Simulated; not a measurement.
# In2P, r2SCAN: a self-consistent calculation at fixed positions

Program: an electronic-structure code (development build), plane waves with its own PAW datasets. The system is an isolated atom, molecule or cluster in a periodic box.

## Input

Lengths are in Å, energies in eV and positions fractional. Keys for the starting density, mixing and convergence are left out.

```yaml
crystal:
  lattice:
    - [8.552689, 0.0, 0.0]
    - [0.0, 9.712037, 0.0]
    - [0.0, 0.0, 10.49501]
  atoms:
    - { symbol: In, position: [0.419243471, 0.59174643, 0.468902095] }
    - { symbol: In, position: [0.479472096, 0.369197407, 0.34165372] }
    - { symbol: P, position: [0.580756529, 0.630802593, 0.65834628] }
kpoints:
  mp_grid: { grid: [1, 1, 1], shift: [0.0, 0.0, 0.0] }
magnetization:
  spin_polarized: false
scf:
  occupations: { method: gaussian, width: 0.0434 }
  lower_state_search: "off"
hamiltonian:
  pseudopotentials: { kind: paw }
  xc: r2scan
basis:
  ecutwfc: 500
```

## Result

- Free energy: -11977.2360 eV per cell, -3992.4120 eV per atom (its zero depends on the PAW datasets)
- Energy extrapolated to zero smearing: -11977.2149 eV per cell
- Valence electrons: 31
- k-points at the start of the run: 1
- Spin: not polarised

Electrons near each atom are the smooth valence density's integral over a sphere (radii in Å: In 1.40, P 1.39). The spheres may overlap, only waves up to 11 Å⁻¹ are summed, and the values aren't ionic charges.

| Atom | Electrons |
|---|---|
| In 1 | 11.52 |
| In 2 | 11.33 |
| P 3 | 4.03 |

Long-wave Fourier components of the smooth valence density, as its integral over the cell times exp(-iG·r), in electrons:

| h k l | d, Å | Re | Im |
|---|---|---|---|
| 0 0 1 | 10.495 | -21.2 | -8.51 |
| 0 1 0 | 9.712 | -21.5 | 1.30 |
| 1 0 0 | 8.553 | -26.2 | -5.06 |
| 0 1 1 | 7.128 | 6.91 | 2.59 |
| 0 1 -1 | 7.128 | 23.8 | -9.25 |
| 1 0 1 | 6.630 | 13.8 | 13.2 |
| 1 0 -1 | 6.630 | 21.8 | -3.17 |
| 1 1 0 | 6.419 | 18.7 | 4.38 |
| 1 -1 0 | 6.419 | 17.7 | 4.11 |
| 1 1 1 | 5.476 | -4.10 | -8.53 |
| 1 1 -1 | 5.476 | -24.6 | 4.51 |
| 1 -1 1 | 5.476 | -16.1 | -11.0 |
| 1 -1 -1 | 5.476 | -6.54 | -1.47 |
| 0 0 2 | 5.247 | 3.95 | 10.3 |

This state isn't known to be the ground state.
